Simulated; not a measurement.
# ZnGe, a composed functional: a self-consistent calculation at fixed positions

Program: an electronic-structure code (development build), plane waves with its own PAW datasets. The cell is a known structure type with other elements put in, then strained and with its atoms displaced. It was generated, and needn't be a real material.

## Input

Lengths are in Å, energies in eV and positions fractional. Keys for the starting density, mixing and convergence are left out.

```yaml
crystal:
  lattice:
    - [0.011551, 2.540531, 2.52886]
    - [2.531698, 0.013719, 2.526692]
    - [2.541854, 2.548519, 0.003564]
  atoms:
    - { symbol: Zn, position: [0.019203, 0.995096, 0.010889] }
    - { symbol: Ge, position: [0.49852, 0.518446, 0.482056] }
kpoints:
  mp_grid: { grid: [6, 6, 6], shift: [0.5, 0.5, 0.0] }
magnetization:
  spin_polarized: false
scf:
  occupations: { method: fermi_dirac, width: 0.0249 }
  lower_state_search: "off"
hamiltonian:
  pseudopotentials: { kind: paw }
  xc: { exchange: r2scan, correlation: pbe }
basis:
  ecutwfc: 500
```

## Result

- Free energy: -7626.5648 eV per cell, -3813.2824 eV per atom (its zero depends on the PAW datasets)
- Energy extrapolated to zero smearing: -7626.5637 eV per cell
- Valence electrons: 26
- k-points at the start of the run: 108
- Spin: not polarised

Electrons near each atom are the smooth valence density's integral over a sphere (radii in Å: Zn 1.40, Ge 1.40). The spheres may overlap, only waves up to 11 Å⁻¹ are summed, and the values aren't ionic charges.

| Atom | Electrons |
|---|---|
| Zn 1 | 11.52 |
| Ge 2 | 13.05 |

Long-wave Fourier components of the smooth valence density, as its integral over the cell times exp(-iG·r), in electrons:

| h k l | d, Å | Re | Im |
|---|---|---|---|
| 1 1 1 | 2.934 | -1.32 | -1.38 |
| 0 0 1 | 2.929 | -1.17 | -1.65 |
| 1 0 0 | 2.917 | -1.27 | -1.10 |
| 0 1 0 | 2.913 | -1.15 | 1.37 |
| 1 0 1 | 2.538 | 16.1 | -0.39 |
| 0 1 1 | 2.531 | 16.3 | -0.31 |
| 1 1 0 | 2.526 | 16.1 | -1.60 |
| 1 1 2 | 1.800 | 12.3 | -0.52 |
| 2 1 1 | 1.792 | 12.2 | -1.49 |
| 1 2 1 | 1.788 | 12.3 | -1.46 |
| 0 1 -1 | 1.788 | 12.2 | -0.93 |
| 1 0 -1 | 1.787 | 12.3 | -0.98 |
| 1 -1 0 | 1.784 | 12.3 | -0.04 |
| 2 1 2 | 1.534 | -1.03 | -2.42 |

This state isn't known to be the ground state.
